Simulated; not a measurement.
# SnS, BLYP: a self-consistent calculation at fixed positions

Program: an electronic-structure code (development build), plane waves with its own PAW datasets. The system is an isolated atom, molecule or cluster in a periodic box.

## Input

Lengths are in Å, energies in eV and positions fractional. Keys for the starting density, mixing and convergence are left out.

```yaml
crystal:
  lattice:
    - [13.646003, 0.0, 0.0]
    - [0.0, 11.356934, 0.0]
    - [0.0, 0.0, 10.603946]
  atoms:
    - { symbol: Sn, position: [0.920634, 0.456341, 0.796825] }
    - { symbol: S, position: [0.047687, 0.253727, 0.861645] }
kpoints:
  mp_grid: { grid: [1, 1, 1], shift: [0.0, 0.0, 0.0] }
magnetization:
  spin_polarized: false
scf:
  occupations: { method: fermi_dirac }
  lower_state_search: "off"
hamiltonian:
  pseudopotentials: { kind: paw }
  xc: blyp
basis:
  ecutwfc: 420
```

## Result

- Free energy: -6945.0079 eV per cell, -3472.5039 eV per atom (its zero depends on the PAW datasets)
- Energy extrapolated to zero smearing: -6944.9979 eV per cell
- Valence electrons: 20
- k-points at the start of the run: 1
- Spin: not polarised

Electrons near each atom are the smooth valence density's integral over a sphere (radii in Å: Sn 1.40, S 1.32). The spheres may overlap, only waves up to 11 Å⁻¹ are summed, and the values aren't ionic charges.

| Atom | Electrons |
|---|---|
| Sn 1 | 11.87 |
| S 2 | 4.86 |

Long-wave Fourier components of the smooth valence density, as its integral over the cell times exp(-iG·r), in electrons:

| h k l | d, Å | Re | Im |
|---|---|---|---|
| 1 0 0 | 13.646 | 17.4 | 4.50 |
| 0 1 0 | 11.357 | -12.7 | -9.52 |
| 0 0 1 | 10.604 | 7.55 | 16.9 |
| 1 1 0 | 8.729 | -10.8 | -14.2 |
| 1 -1 0 | 8.729 | -10.7 | 2.79 |
| 1 0 1 | 8.373 | 2.21 | 15.3 |
| 1 0 -1 | 8.373 | 11.1 | -14.0 |
| 0 1 1 | 7.751 | 3.88 | -16.0 |
| 0 1 -1 | 7.751 | -11.0 | 6.94 |
| 2 0 0 | 6.823 | 10.9 | 7.15 |
| 1 1 1 | 6.739 | 8.27 | -15.2 |
| 1 1 -1 | 6.739 | -15.4 | 3.87 |
| 1 -1 1 | 6.739 | -3.90 | -7.54 |
| 1 -1 -1 | 6.739 | -1.14 | 12.6 |

This state isn't known to be the ground state.
